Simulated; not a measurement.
# Ce4Co2InGa4, r2SCAN: a self-consistent calculation at fixed positions

Program: an electronic-structure code (development build), plane waves with its own PAW datasets. The cell is a known structure type with other elements put in, at an estimated volume. It was generated, and needn't be a real material.

## Input

Lengths are in Å, energies in eV and positions fractional. Keys for the starting density, mixing and convergence are left out.

```yaml
crystal:
  lattice:
    - [0.0, 4.28641997, 0.0]
    - [7.87626455, -2.14320999, 0.0]
    - [2.16186376, 0.0, -6.84368229]
  atoms:
    - { symbol: Ce, position: [0.34577, 0.69154, 0.94263] }
    - { symbol: Ce, position: [0.65423, 0.30846, 0.05737] }
    - { symbol: Ce, position: [0.5891, 0.1782, 0.62048] }
    - { symbol: Ce, position: [0.4109, 0.8218, 0.37952] }
    - { symbol: Co, position: [0.21787, 0.43574, 0.3752] }
    - { symbol: Co, position: [0.78213, 0.56426, 0.6248] }
    - { symbol: In, position: [0.0, 0.0, 0.0] }
    - { symbol: Ga, position: [0.06687, 0.13374, 0.34539] }
    - { symbol: Ga, position: [0.93313, 0.86626, 0.65461] }
    - { symbol: Ga, position: [0.21158, 0.42316, 0.71979] }
    - { symbol: Ga, position: [0.78842, 0.57684, 0.28021] }
kpoints:
  mp_grid: { grid: [5, 3, 3], shift: [0.0, 0.0, 0.0] }
magnetization:
  spin_polarized: false
scf:
  occupations: { method: fermi_dirac }
  lower_state_search: standard
hamiltonian:
  pseudopotentials: { kind: paw }
  xc: r2scan
basis:
  ecutwfc: 500
```

## Result

- Free energy: -57399.6969 eV per cell, -5218.1543 eV per atom (its zero depends on the PAW datasets)
- Energy extrapolated to zero smearing: -57399.3676 eV per cell
- Valence electrons: 147
- k-points at the start of the run: 23
- Spin: not polarised

Electrons near each atom are the smooth valence density's integral over a sphere (radii in Å: Ce 1.40, Co 1.39, In 1.40, Ga 1.40). The spheres may overlap, only waves up to 11 Å⁻¹ are summed, and the values aren't ionic charges.

| Atom | Electrons |
|---|---|
| Ce 1 | 9.35 |
| Ce 2 | 9.35 |
| Ce 3 | 9.36 |
| Ce 4 | 9.36 |
| Co 5 | 16.76 |
| Co 6 | 16.76 |
| In 7 | 11.51 |
| Ga 8 | 12.30 |
| Ga 9 | 12.30 |
| Ga 10 | 12.33 |
| Ga 11 | 12.33 |

Long-wave Fourier components of the smooth valence density, as its integral over the cell times exp(-iG·r), in electrons:

| h k l | d, Å | Re | Im |
|---|---|---|---|
| 0 1 0 | 7.510 | -21.7 | 0.00 |
| 0 0 1 | 6.844 | -25.1 | 0.00 |
| 0 1 1 | 6.046 | 7.49 | 0.00 |
| 0 1 -1 | 4.437 | 22.2 | 0.00 |
| 1 0 0 | 4.122 | 20.1 | 0.00 |
| 1 -1 0 | 4.122 | 20.1 | 0.00 |
| 0 2 1 | 3.812 | -17.9 | 0.00 |
| 0 2 0 | 3.755 | 20.7 | 0.00 |
| 1 0 1 | 3.667 | -12.9 | 0.00 |
| 1 -1 -1 | 3.667 | -12.9 | 0.00 |
| 0 1 2 | 3.542 | 21.0 | 0.00 |
| 0 0 2 | 3.422 | -7.83 | 0.00 |
| 1 0 -1 | 3.409 | 2.11 | 0.00 |
| 1 -1 1 | 3.409 | 2.11 | 0.00 |

This state isn't known to be the ground state.
